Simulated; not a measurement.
# B8Ni6Sc2, a composed functional: a self-consistent calculation at fixed positions

Program: an electronic-structure code (development build), plane waves with its own PAW datasets. The cell is a known structure type with other elements put in, at an estimated volume. It was generated, and needn't be a real material.

## Input

Lengths are in Å, energies in eV and positions fractional. Keys for the starting density, mixing and convergence are left out.

```yaml
crystal:
  lattice:
    - [2.857099, 0.0, 0.0]
    - [1.42855, -5.712165, 0.0]
    - [0.0, 0.0, -9.508815]
  atoms:
    - { symbol: B, position: [0.646, 0.708, 0.75] }
    - { symbol: B, position: [0.354, 0.292, 0.25] }
    - { symbol: Ni, position: [0.2014, 0.5972, 0.3918] }
    - { symbol: Ni, position: [0.7986, 0.4028, 0.8918] }
    - { symbol: Ni, position: [0.7986, 0.4028, 0.6082] }
    - { symbol: Ni, position: [0.2014, 0.5972, 0.1082] }
    - { symbol: B, position: [0.368, 0.264, 0.75] }
    - { symbol: B, position: [0.632, 0.736, 0.25] }
    - { symbol: Sc, position: [0.5, 0.0, 0.0] }
    - { symbol: Sc, position: [0.5, 0.0, 0.5] }
    - { symbol: B, position: [0.153, 0.694, 0.892] }
    - { symbol: B, position: [0.847, 0.306, 0.392] }
    - { symbol: B, position: [0.847, 0.306, 0.108] }
    - { symbol: B, position: [0.153, 0.694, 0.608] }
    - { symbol: Ni, position: [0.0106, 0.9788, 0.75] }
    - { symbol: Ni, position: [0.9894, 0.0212, 0.25] }
kpoints:
  mp_grid: { grid: [6, 3, 2], shift: [0.0, 0.0, 0.0] }
magnetization:
  spin_polarized: false
scf:
  occupations: { method: methfessel_paxton, width: 0.027 }
  lower_state_search: "off"
hamiltonian:
  pseudopotentials: { kind: paw }
  xc: { exchange: { b88: 0.77, pbe: 0.23 }, correlation: pbe }
basis:
  ecutwfc: 420
```

## Result

- Free energy: -40609.8265 eV per cell, -2538.1142 eV per atom (its zero depends on the PAW datasets)
- Energy extrapolated to zero smearing: -40609.8264 eV per cell
- Valence electrons: 154
- k-points at the start of the run: 20
- Spin: not polarised

Electrons near each atom are the smooth valence density's integral over a sphere (radii in Å: B 1.15, Ni 1.38, Sc 1.40). The spheres may overlap, only waves up to 11 Å⁻¹ are summed, and the values aren't ionic charges.

| Atom | Electrons |
|---|---|
| B 1 | 3.03 |
| B 2 | 3.03 |
| Ni 3 | 18.14 |
| Ni 4 | 18.14 |
| Ni 5 | 18.14 |
| Ni 6 | 18.14 |
| B 7 | 2.81 |
| B 8 | 2.81 |
| Sc 9 | 9.80 |
| Sc 10 | 9.80 |
| B 11 | 2.93 |
| B 12 | 2.93 |
| B 13 | 2.93 |
| B 14 | 2.93 |
| Ni 15 | 18.30 |
| Ni 16 | 18.30 |

Long-wave Fourier components of the smooth valence density, as its integral over the cell times exp(-iG·r), in electrons:

| h k l | d, Å | Re | Im |
|---|---|---|---|
| 0 1 0 | 5.712 | -7.95 | 0.00 |
| 0 1 1 | 4.897 | 13.8 | 0.00 |
| 0 1 -1 | 4.897 | -13.8 | 0.00 |
| 0 0 2 | 4.754 | -8.19 | 0.00 |
| 0 1 2 | 3.654 | -23.9 | 0.00 |
| 0 1 -2 | 3.654 | -23.9 | 0.00 |
| 0 2 0 | 2.856 | 47.4 | 0.00 |
| 1 0 0 | 2.772 | 29.8 | 0.00 |
| 1 1 0 | 2.772 | 29.8 | 0.00 |
| 0 1 3 | 2.772 | 26.2 | 0.00 |
| 0 1 -3 | 2.772 | -26.2 | 0.00 |
| 0 2 1 | 2.735 | -34.9 | 0.00 |
| 0 2 -1 | 2.735 | 34.9 | 0.00 |
| 1 0 1 | 2.661 | -26.8 | 0.00 |

This state isn't known to be the ground state.
